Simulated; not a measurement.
# F2Mo6S6, PBE: a self-consistent calculation at fixed positions

Program: an electronic-structure code (development build), plane waves with its own PAW datasets. The cell is a slab in vacuum. It was generated, and needn't be a real material.

## Input

Lengths are in Å, energies in eV and positions fractional. Keys for the starting density, mixing and convergence are left out.

```yaml
crystal:
  lattice:
    - [8.12514, 0.0, 0.0]
    - [-0.682314, 6.036029, 0.0]
    - [0.0, 0.0, 20.13310235]
  atoms:
    - { symbol: F, position: [0.922673, 0.185313, 0.49791266] }
    - { symbol: F, position: [0.555106, 0.818322, 0.49726422] }
    - { symbol: Mo, position: [0.133057, 0.429277, 0.56826045] }
    - { symbol: Mo, position: [0.219613, 0.22438, 0.46821224] }
    - { symbol: Mo, position: [0.058935, 0.556857, 0.45617666] }
    - { symbol: Mo, position: [0.365286, 0.588116, 0.42677864] }
    - { symbol: Mo, position: [0.262481, 0.790231, 0.53163158] }
    - { symbol: Mo, position: [0.423783, 0.448009, 0.54158174] }
    - { symbol: S, position: [0.291625, 0.145115, 0.57018434] }
    - { symbol: S, position: [0.667212, 0.390026, 0.59234922] }
    - { symbol: S, position: [0.995551, 0.722733, 0.55277519] }
    - { symbol: S, position: [0.205614, 0.8657, 0.4245156] }
    - { symbol: S, position: [0.824658, 0.632965, 0.40765078] }
    - { symbol: S, position: [0.493105, 0.276933, 0.44528714] }
kpoints:
  mp_grid: { grid: [3, 3, 1], shift: [0.0, 0.0, 0.0] }
magnetization:
  spin_polarized: false
scf:
  occupations: { method: fermi_dirac }
hamiltonian:
  pseudopotentials: { kind: paw }
  xc: pbe
basis:
  ecutwfc: 420
```

## Result

- Free energy: -36758.7075 eV per cell, -2625.6220 eV per atom (its zero depends on the PAW datasets)
- Energy extrapolated to zero smearing: -36758.4969 eV per cell
- Valence electrons: 134
- k-points at the start of the run: 5
- Spin: not polarised

Electrons near each atom are the smooth valence density's integral over a sphere (radii in Å: F 0.96, Mo 1.40, S 1.32). The spheres may overlap, only waves up to 11 Å⁻¹ are summed, and the values aren't ionic charges.

| Atom | Electrons |
|---|---|
| F 1 | 6.58 |
| F 2 | 6.59 |
| Mo 3 | 13.44 |
| Mo 4 | 13.51 |
| Mo 5 | 13.48 |
| Mo 6 | 13.17 |
| Mo 7 | 13.49 |
| Mo 8 | 13.59 |
| S 9 | 6.23 |
| S 10 | 5.15 |
| S 11 | 5.79 |
| S 12 | 6.03 |
| S 13 | 5.20 |
| S 14 | 5.67 |

Long-wave Fourier components of the smooth valence density, as its integral over the cell times exp(-iG·r), in electrons:

| h k l | d, Å | Re | Im |
|---|---|---|---|
| 0 0 1 | 20.133 | -124 | -1.03 |
| 0 0 2 | 10.067 | 97.2 | 1.59 |
| 1 0 0 | 8.074 | 1.56 | -49.7 |
| 1 0 1 | 7.494 | -1.70 | 46.6 |
| 1 0 -1 | 7.494 | -1.45 | 47.1 |
| 0 0 3 | 6.711 | -62.2 | -1.45 |
| 1 0 2 | 6.298 | 1.59 | -38.4 |
| 1 0 -2 | 6.298 | 1.58 | -39.1 |
| 0 1 0 | 6.036 | -35.3 | 1.45 |
| 0 1 1 | 5.782 | 37.6 | -1.34 |
| 0 1 -1 | 5.782 | 25.4 | -0.93 |
| 0 1 2 | 5.177 | -30.8 | 0.71 |
| 0 1 -2 | 5.177 | -12.2 | -0.05 |
| 1 0 3 | 5.161 | -1.02 | 26.1 |

This state isn't known to be the ground state.
